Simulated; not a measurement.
# Sr4Pd4Al2, PBE: a self-consistent calculation at fixed positions

Program: an electronic-structure code (development build), plane waves with its own PAW datasets. The cell is strained, with displaced atoms. It was generated, and needn't be a real material.

## Input

Lengths are in Å, energies in eV and positions fractional. Keys for the starting density, mixing and convergence are left out.

```yaml
crystal:
  lattice:
    - [-5.217576, 0.007381, 3.043863]
    - [5.20335, 0.018436, 3.019348]
    - [0.001157, 7.743845, 3.064887]
  atoms:
    - { symbol: Sr, position: [0.312371, 0.644334, 0.094311] }
    - { symbol: Sr, position: [0.739481, 0.392194, 0.901095] }
    - { symbol: Sr, position: [0.391177, 0.562354, 0.599974] }
    - { symbol: Sr, position: [0.154071, 0.995725, 0.396708] }
    - { symbol: Pd, position: [0.729101, 0.044845, 0.25117] }
    - { symbol: Pd, position: [0.303111, 0.988427, 0.762475] }
    - { symbol: Pd, position: [0.81415, 0.987424, 0.753954] }
    - { symbol: Pd, position: [0.74727, 0.571566, 0.254693] }
    - { symbol: Al, position: [0.999168, 0.00262, 0.99378] }
    - { symbol: Al, position: [0.741872, 0.246334, 0.498992] }
kpoints:
  mp_grid: { grid: [4, 4, 3], shift: [0.0, 0.0, 0.0] }
magnetization:
  spin_polarized: false
scf:
  occupations: { method: fermi_dirac }
  lower_state_search: "off"
hamiltonian:
  pseudopotentials: { kind: paw }
  xc: pbe
basis:
  ecutwfc: 420
```

## Result

- Free energy: -43149.9219 eV per cell, -4314.9922 eV per atom (its zero depends on the PAW datasets)
- Energy extrapolated to zero smearing: -43149.8270 eV per cell
- Valence electrons: 118
- k-points at the start of the run: 26
- Spin: not polarised

Electrons near each atom are the smooth valence density's integral over a sphere (radii in Å: Sr 1.40, Pd 1.40, Al 1.40). The spheres may overlap, only waves up to 11 Å⁻¹ are summed, and the values aren't ionic charges.

| Atom | Electrons |
|---|---|
| Sr 1 | 8.07 |
| Sr 2 | 8.07 |
| Sr 3 | 8.07 |
| Sr 4 | 8.06 |
| Pd 5 | 17.30 |
| Pd 6 | 17.33 |
| Pd 7 | 17.32 |
| Pd 8 | 17.31 |
| Al 9 | 2.27 |
| Al 10 | 2.14 |

Long-wave Fourier components of the smooth valence density, as its integral over the cell times exp(-iG·r), in electrons:

| h k l | d, Å | Re | Im |
|---|---|---|---|
| 0 0 1 | 7.731 | 1.43 | 0.09 |
| 1 -1 0 | 5.210 | 1.47 | 0.52 |
| 1 0 1 | 4.982 | 22.3 | 4.51 |
| 0 1 1 | 4.967 | -0.64 | 21.0 |
| 1 0 0 | 4.963 | -4.36 | 22.0 |
| 0 1 0 | 4.941 | 23.8 | 7.06 |
| 1 -1 -1 | 4.325 | -9.07 | 0.04 |
| 1 -1 1 | 4.316 | -8.32 | -0.61 |
| 0 0 2 | 3.865 | -45.0 | 4.19 |
| 1 0 2 | 3.690 | -8.28 | -19.5 |
| 0 1 2 | 3.687 | -20.3 | 8.05 |
| 1 0 -1 | 3.667 | -20.3 | 5.40 |
| 0 1 -1 | 3.655 | -7.64 | -18.9 |
| 1 -1 -2 | 3.108 | -19.0 | 0.75 |

This state isn't known to be the ground state.
